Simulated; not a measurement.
# K2PtS2, revPBE: a self-consistent calculation at fixed positions

Program: an electronic-structure code (development build), plane waves with its own PAW datasets. The cell is disordered. It was generated, and needn't be a real material.

## Input

Lengths are in Å, energies in eV and positions fractional. Keys for the starting density, mixing and convergence are left out.

```yaml
crystal:
  lattice:
    - [4.667148, 1.063041, -1.004171]
    - [-0.000348, 5.705147, 0.089753]
    - [0.266679, -0.857837, 4.668922]
  atoms:
    - { symbol: K, position: [0.547869, 0.598082, 0.025129] }
    - { symbol: K, position: [0.3015, 0.191434, 0.321238] }
    - { symbol: Pt, position: [0.75896, 0.046844, 0.936498] }
    - { symbol: S, position: [0.141115, 0.89818, 0.654359] }
    - { symbol: S, position: [0.961141, 0.562925, 0.657622] }
kpoints:
  mp_grid: { grid: [4, 3, 4], shift: [0.5, 0.5, 0.0] }
magnetization:
  spin_polarized: false
scf:
  occupations: { method: cold, width: 0.1458 }
  lower_state_search: "off"
hamiltonian:
  pseudopotentials: { kind: paw }
  xc: revpbe
basis:
  ecutwfc: 420
```

## Result

- Free energy: -17423.4903 eV per cell, -3484.6981 eV per atom (its zero depends on the PAW datasets)
- Energy extrapolated to zero smearing: -17423.4903 eV per cell
- Valence electrons: 48
- k-points at the start of the run: 24
- Spin: not polarised

Electrons near each atom are the smooth valence density's integral over a sphere (radii in Å: K 1.40, Pt 1.40, S 1.32). The spheres may overlap, only waves up to 11 Å⁻¹ are summed, and the values aren't ionic charges.

| Atom | Electrons |
|---|---|
| K 1 | 7.95 |
| K 2 | 7.94 |
| Pt 3 | 16.85 |
| S 4 | 5.26 |
| S 5 | 5.26 |

Long-wave Fourier components of the smooth valence density, as the integral over the cell of the density times exp(-iG·r), in electrons:

| h k l | d, Å | Re | Im |
|---|---|---|---|
| 0 1 0 | 5.526 | 10.8 | -2.45 |
| 1 0 0 | 4.718 | -0.80 | 7.96 |
| 0 0 1 | 4.631 | 12.4 | 5.65 |
| 1 1 0 | 3.979 | 2.02 | 6.94 |
| 0 1 -1 | 3.801 | 11.8 | -2.74 |
| 1 0 -1 | 3.601 | 1.07 | 9.61 |
| 1 1 -1 | 3.426 | 14.9 | 0.43 |
| 0 1 1 | 3.342 | 0.12 | 3.49 |
| 1 -1 0 | 3.294 | 4.29 | 5.00 |
| 1 0 1 | 3.071 | -13.2 | 20.5 |
| 0 2 0 | 2.763 | 8.73 | -12.6 |
| 1 1 1 | 2.728 | 3.76 | 9.97 |
| 1 -1 -1 | 2.726 | 4.96 | 19.8 |
| 1 -1 1 | 2.644 | -2.04 | 6.89 |

This state isn't known to be the ground state.
